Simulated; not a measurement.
# Sr3Cr2O8, PBE: a self-consistent calculation at fixed positions

Program: an electronic-structure code (development build), plane waves with its own PAW datasets. The cell matches entry 2002131 of the Crystallography Open Database, at 1.032 times its volume per atom.

## Input

Lengths are in Å, energies in eV and positions fractional. Keys for the starting density, mixing and convergence are left out.

```yaml
crystal:
  lattice:
    - [2.809936, 4.866949, 0.0]
    - [-2.809936, 4.866949, 0.0]
    - [0.0, -3.244633, 6.810463]
  atoms:
    - { symbol: Sr, position: [0.0, 0.0, 0.0] }
    - { symbol: Sr, position: [0.203, 0.203, 0.609] }
    - { symbol: Sr, position: [0.797, 0.797, 0.391] }
    - { symbol: Cr, position: [0.405, 0.405, 0.215] }
    - { symbol: Cr, position: [0.595, 0.595, 0.785] }
    - { symbol: O, position: [0.323, 0.323, 0.969] }
    - { symbol: O, position: [0.677, 0.677, 0.031] }
    - { symbol: O, position: [0.733, 0.225, 0.691] }
    - { symbol: O, position: [0.733, 0.733, 0.691] }
    - { symbol: O, position: [0.225, 0.733, 0.691] }
    - { symbol: O, position: [0.267, 0.775, 0.309] }
    - { symbol: O, position: [0.775, 0.267, 0.309] }
    - { symbol: O, position: [0.267, 0.267, 0.309] }
kpoints:
  mp_grid: { grid: [4, 4, 3], shift: [0.0, 0.0, 0.0] }
magnetization:
  spin_polarized: false
scf:
  occupations: { method: fermi_dirac }
  lower_state_search: "off"
hamiltonian:
  pseudopotentials: { kind: paw }
  xc: pbe
basis:
  ecutwfc: 420
```

## Result

- Free energy: -21939.9513 eV per cell, -1687.6886 eV per atom (its zero depends on the PAW datasets)
- Energy extrapolated to zero smearing: -21939.7719 eV per cell
- Valence electrons: 106
- k-points at the start of the run: 17
- Spin: not polarised

Electrons near each atom are the smooth valence density's integral over a sphere (radii in Å: Sr 1.40, Cr 1.40, O 0.95). The spheres may overlap, only waves up to 11 Å⁻¹ are summed, and the values aren't ionic charges.

| Atom | Electrons |
|---|---|
| Sr 1 | 7.99 |
| Sr 2 | 8.04 |
| Sr 3 | 8.04 |
| Cr 4 | 15.57 |
| Cr 5 | 15.57 |
| O 6 | 5.69 |
| O 7 | 5.69 |
| O 8 | 5.65 |
| O 9 | 5.65 |
| O 10 | 5.65 |
| O 11 | 5.65 |
| O 12 | 5.65 |
| O 13 | 5.65 |

Long-wave Fourier components of the smooth valence density, as its integral over the cell times exp(-iG·r), in electrons:

| h k l | d, Å | Re | Im |
|---|---|---|---|
| 0 0 1 | 6.811 | -0.31 | 0.00 |
| 1 0 0 | 4.734 | -13.4 | 0.00 |
| 0 1 0 | 4.734 | -13.4 | 0.00 |
| 1 1 -1 | 4.734 | -13.4 | 0.00 |
| 1 0 -1 | 4.394 | 7.58 | 0.00 |
| 0 1 -1 | 4.394 | 7.58 | 0.00 |
| 1 1 0 | 4.394 | 7.58 | 0.00 |
| 1 0 1 | 3.523 | -16.6 | 0.00 |
| 0 1 1 | 3.523 | -16.6 | 0.00 |
| 1 1 -2 | 3.523 | -16.6 | 0.00 |
| 0 0 2 | 3.405 | -23.1 | 0.00 |
| 0 1 -2 | 3.130 | 20.4 | 0.00 |
| 1 0 -2 | 3.130 | 20.4 | 0.00 |
| 1 1 1 | 3.130 | 20.4 | 0.00 |

This state isn't known to be the ground state.
